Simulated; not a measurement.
# Pb2H6, revPBE: a self-consistent calculation at fixed positions

Program: an electronic-structure code (development build), plane waves with its own PAW datasets. The cell is a known structure type with other elements put in, at an estimated volume. It was generated, and needn't be a real material.

## Input

Lengths are in Å, energies in eV and positions fractional. Keys for the starting density, mixing and convergence are left out.

```yaml
crystal:
  lattice:
    - [4.865657, 0.0, 0.0]
    - [-2.432829, 4.213784, 0.0]
    - [-2.432829, 1.404595, 4.314285]
  atoms:
    - { symbol: Pb, position: [0.0, 0.0, 0.0] }
    - { symbol: Pb, position: [0.5, 0.5, 0.5] }
    - { symbol: H, position: [0.88, 0.75, 0.75] }
    - { symbol: H, position: [0.25, 0.38, 0.75] }
    - { symbol: H, position: [0.62, 0.12, 0.75] }
    - { symbol: H, position: [0.12, 0.25, 0.25] }
    - { symbol: H, position: [0.75, 0.62, 0.25] }
    - { symbol: H, position: [0.38, 0.88, 0.25] }
kpoints:
  mp_grid: { grid: [5, 5, 4], shift: [0.5, 0.5, 0.5] }
magnetization:
  spin_polarized: false
scf:
  occupations: { method: cold, width: 0.1067 }
  lower_state_search: "off"
hamiltonian:
  pseudopotentials: { kind: paw }
  xc: revpbe
basis:
  ecutwfc: 420
```

## Result

- Free energy: -23923.9222 eV per cell, -2990.4903 eV per atom (its zero depends on the PAW datasets)
- Energy extrapolated to zero smearing: -23923.9217 eV per cell
- Valence electrons: 34
- k-points at the start of the run: 30
- Spin: not polarised

Electrons near each atom are the smooth valence density's integral over a sphere (radii in Å: Pb 1.40, H 0.66). The spheres may overlap, only waves up to 11 Å⁻¹ are summed, and the values aren't ionic charges.

| Atom | Electrons |
|---|---|
| Pb 1 | 12.39 |
| Pb 2 | 12.39 |
| H 3 | 0.70 |
| H 4 | 0.70 |
| H 5 | 0.70 |
| H 6 | 0.70 |
| H 7 | 0.70 |
| H 8 | 0.70 |

Long-wave Fourier components of the smooth valence density, as its integral over the cell times exp(-iG·r), in electrons:

| h k l | d, Å | Re | Im |
|---|---|---|---|
| 1 0 -1 | 3.531 | 18.0 | 0.00 |
| 1 -1 0 | 3.531 | 18.0 | 0.00 |
| 0 1 1 | 3.531 | 18.0 | 0.00 |
| 0 1 -1 | 2.566 | 12.1 | 0.00 |
| 1 0 1 | 2.566 | 12.1 | 0.00 |
| 1 -1 -2 | 2.566 | 12.1 | 0.00 |
| 2 -1 -1 | 2.433 | 9.94 | 0.00 |
| 1 1 0 | 2.433 | 9.95 | 0.00 |
| 1 -2 -1 | 2.433 | 9.94 | 0.00 |
| 0 0 2 | 2.157 | 6.61 | 0.00 |
| 2 -1 0 | 2.119 | 2.55 | 0.00 |
| 1 1 1 | 2.119 | -2.55 | 0.00 |
| 1 1 -1 | 2.119 | 2.55 | 0.00 |
| 1 -2 0 | 2.119 | -2.55 | 0.00 |

This state isn't known to be the ground state.
